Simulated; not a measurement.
# Au2Br6Pb2, r2SCANh: a self-consistent calculation at fixed positions

Program: an electronic-structure code (development build), plane waves with its own PAW datasets. The cell is a known structure type with other elements put in, at an estimated volume. It was generated, and needn't be a real material.

## Input

Lengths are in Å, energies in eV and positions fractional. Keys for the starting density, mixing and convergence are left out.

```yaml
crystal:
  lattice:
    - [0.0, 7.397516, 0.0]
    - [7.397516, 0.0, 0.0]
    - [3.698758, 3.698758, -5.399008]
  atoms:
    - { symbol: Au, position: [0.0, 0.0, 0.0] }
    - { symbol: Au, position: [0.5, 0.5, 0.0] }
    - { symbol: Br, position: [0.2258, 0.2258, 0.0] }
    - { symbol: Br, position: [0.2258, 0.7742, 0.0] }
    - { symbol: Br, position: [0.7742, 0.7742, 0.0] }
    - { symbol: Br, position: [0.7742, 0.2258, 0.0] }
    - { symbol: Br, position: [0.7139, 0.7139, 0.5722] }
    - { symbol: Br, position: [0.2861, 0.2861, 0.4278] }
    - { symbol: Pb, position: [0.75, 0.25, 0.5] }
    - { symbol: Pb, position: [0.25, 0.75, 0.5] }
kpoints:
  mp_grid: { grid: [2, 2, 2], shift: [0, 0, 0] }
magnetization:
  spin_polarized: false
scf:
  occupations: { method: fermi_dirac }
hamiltonian:
  pseudopotentials: { kind: paw }
  xc: r2scanh
basis:
  ecutwfc: 500
```

## Result

The hybrid ran on the mesh above. Its free energy and density were then corrected to a 3×3×4 mesh, by adding the change that an r2SCAN run showed between the two meshes.

- Free energy: -66920.9624 eV per cell, -6692.0962 eV per atom (its zero depends on the PAW datasets)
- Valence electrons: 108
- k-points at the start of the run: 4
- Spin: not polarised

Electrons near each atom are the smooth valence density's integral over a sphere (radii in Å: Au 1.40, Br 1.40, Pb 1.40). The spheres may overlap, only waves up to 11 Å⁻¹ are summed, and the values aren't ionic charges.

| Atom | Electrons |
|---|---|
| Au 1 | 18.27 |
| Au 2 | 18.10 |
| Br 3 | 6.22 |
| Br 4 | 6.22 |
| Br 5 | 6.22 |
| Br 6 | 6.22 |
| Br 7 | 6.24 |
| Br 8 | 6.24 |
| Pb 9 | 11.65 |
| Pb 10 | 11.65 |

Long-wave Fourier components of the smooth valence density, as its integral over the cell times exp(-iG·r), in electrons:

| h k l | d, Å | Re | Im |
|---|---|---|---|
| 0 1 0 | 6.103 | 0.83 | 0.00 |
| 0 1 1 | 6.103 | 0.83 | 0.00 |
| 1 0 0 | 6.103 | 0.83 | 0.00 |
| 1 0 1 | 6.103 | 0.83 | 0.00 |
| 0 0 1 | 5.399 | 22.2 | 0.00 |
| 1 1 1 | 5.231 | 21.3 | 0.00 |
| 1 -1 0 | 5.231 | 21.4 | 0.00 |
| 1 1 0 | 3.757 | 38.5 | 0.00 |
| 1 1 2 | 3.757 | 38.5 | 0.00 |
| 1 -1 1 | 3.757 | 38.5 | 0.00 |
| 1 -1 -1 | 3.757 | 38.5 | 0.00 |
| 0 2 1 | 3.699 | 37.7 | 0.00 |
| 2 0 1 | 3.699 | 37.7 | 0.00 |
| 0 1 2 | 3.237 | 5.96 | 0.00 |

This state isn't known to be the ground state.
